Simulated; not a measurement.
# AgNMn3, PBE: a self-consistent calculation at fixed positions

Program: an electronic-structure code (development build), plane waves with its own PAW datasets. The cell is strained, with displaced atoms. It was generated, and needn't be a real material.

## Input

Lengths are in Å, energies in eV and positions fractional. Keys for the starting density, mixing and convergence are left out.

```yaml
crystal:
  lattice:
    - [3.968163, -0.006449, 0.008672]
    - [-0.006449, 3.947981, -0.003579]
    - [0.008672, -0.003579, 3.967618]
  atoms:
    - { symbol: Ag, position: [0.928905, 0.004287, 0.019352] }
    - { symbol: "N", position: [0.537242, 0.530879, 0.501566] }
    - { symbol: Mn, position: [0.96015, 0.486415, 0.492438] }
    - { symbol: Mn, position: [0.444561, 0.989278, 0.525426] }
    - { symbol: Mn, position: [0.519309, 0.517428, 0.967612] }
kpoints:
  mp_grid: { grid: [5, 5, 5], shift: [0.5, 0.0, 0.5] }
magnetization:
  spin_polarized: false
scf:
  occupations: { method: fermi_dirac }
  lower_state_search: "off"
hamiltonian:
  pseudopotentials: { kind: paw }
  xc: pbe
basis:
  ecutwfc: 420
```

## Result

- Free energy: -19669.2598 eV per cell, -3933.8520 eV per atom (its zero depends on the PAW datasets)
- Energy extrapolated to zero smearing: -19669.1220 eV per cell
- Valence electrons: 69
- k-points at the start of the run: 63
- Spin: not polarised

Electrons near each atom are the smooth valence density's integral over a sphere (radii in Å: Ag 1.40, N 1.02, Mn 1.40). The spheres may overlap, only waves up to 11 Å⁻¹ are summed, and the values aren't ionic charges.

| Atom | Electrons |
|---|---|
| Ag 1 | 18.28 |
| N 2 | 5.26 |
| Mn 3 | 15.20 |
| Mn 4 | 14.85 |
| Mn 5 | 14.96 |

Long-wave Fourier components of the smooth valence density, as its integral over the cell times exp(-iG·r), in electrons:

| h k l | d, Å | Re | Im |
|---|---|---|---|
| 1 0 0 | 3.968 | -1.94 | 7.70 |
| 0 0 1 | 3.968 | -1.19 | 2.04 |
| 0 1 0 | 3.948 | -0.86 | 1.46 |
| 1 0 1 | 2.812 | 4.73 | 1.12 |
| 1 -1 0 | 2.803 | 4.32 | 0.78 |
| 0 1 -1 | 2.801 | 5.76 | 1.76 |
| 1 0 -1 | 2.800 | 2.63 | 11.7 |
| 0 1 1 | 2.796 | 4.91 | -1.16 |
| 1 1 0 | 2.794 | 4.93 | -6.10 |
| 1 -1 1 | 2.294 | 31.8 | 7.99 |
| 1 1 1 | 2.287 | 31.6 | 9.11 |
| 1 -1 -1 | 2.285 | 29.9 | 8.36 |
| 1 1 -1 | 2.283 | 28.9 | 9.56 |
| 2 0 0 | 1.984 | 26.3 | 12.0 |

This state isn't known to be the ground state.
